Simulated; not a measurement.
# PbTeF6, a composed functional: a self-consistent calculation at fixed positions

Program: an electronic-structure code (development build), plane waves with its own PAW datasets. The cell is a known structure type with other elements put in, at an estimated volume. It was generated, and needn't be a real material.

## Input

Lengths are in Å, energies in eV and positions fractional. Keys for the starting density, mixing and convergence are left out.

```yaml
crystal:
  lattice:
    - [2.89458, 5.013551, 0.0]
    - [-2.89458, 5.013551, 0.0]
    - [0.0, -3.342367, 5.04224]
  atoms:
    - { symbol: Pb, position: [0.0, 0.0, 0.0] }
    - { symbol: Te, position: [0.5, 0.5, 0.5] }
    - { symbol: F, position: [0.421, 0.809, 0.249] }
    - { symbol: F, position: [0.019, 0.421, 0.249] }
    - { symbol: F, position: [0.809, 0.019, 0.249] }
    - { symbol: F, position: [0.579, 0.191, 0.751] }
    - { symbol: F, position: [0.981, 0.579, 0.751] }
    - { symbol: F, position: [0.191, 0.981, 0.751] }
kpoints:
  mp_grid: { grid: [4, 4, 4], shift: [0.0, 0.0, 0.0] }
magnetization:
  spin_polarized: false
scf:
  occupations: { method: fermi_dirac }
  lower_state_search: "off"
hamiltonian:
  pseudopotentials: { kind: paw }
  xc:
    exchange: { pbe: { weight: 1.0, kappa: 1.147, mu: 0.2534 } }
    correlation: { pbe: { weight: 1.0, beta: 0.0581 } }
basis:
  ecutwfc: 420
```

## Result

- Free energy: -23878.1407 eV per cell, -2984.7676 eV per atom (its zero depends on the PAW datasets)
- Energy extrapolated to zero smearing: -23878.0529 eV per cell
- Valence electrons: 72
- k-points at the start of the run: 14
- Spin: not polarised

Electrons near each atom are the smooth valence density's integral over a sphere (radii in Å: Pb 1.40, Te 1.40, F 0.96). The spheres may overlap, only waves up to 11 Å⁻¹ are summed, and the values aren't ionic charges.

| Atom | Electrons |
|---|---|
| Pb 1 | 11.92 |
| Te 2 | 13.39 |
| F 3 | 6.61 |
| F 4 | 6.61 |
| F 5 | 6.61 |
| F 6 | 6.61 |
| F 7 | 6.61 |
| F 8 | 6.61 |

Long-wave Fourier components of the smooth valence density, as its integral over the cell times exp(-iG·r), in electrons:

| h k l | d, Å | Re | Im |
|---|---|---|---|
| 0 0 1 | 5.042 | -1.60 | 0.00 |
| 1 0 0 | 4.759 | 4.21 | 0.00 |
| 1 1 -1 | 4.759 | 4.21 | 0.00 |
| 0 1 0 | 4.759 | 4.21 | 0.00 |
| 1 0 -1 | 4.179 | 16.7 | 0.00 |
| 1 1 0 | 4.179 | 16.7 | 0.00 |
| 0 1 -1 | 4.179 | 16.7 | 0.00 |
| 0 1 1 | 3.019 | 20.3 | 0.00 |
| 1 0 1 | 3.019 | 20.3 | 0.00 |
| 1 1 -2 | 3.019 | 20.3 | 0.00 |
| 2 1 -1 | 2.895 | 1.96 | 0.00 |
| 1 -1 0 | 2.895 | 1.96 | 0.00 |
| 1 2 -1 | 2.895 | 1.96 | 0.00 |
| 1 1 1 | 2.590 | -6.49 | 0.00 |

This state isn't known to be the ground state.
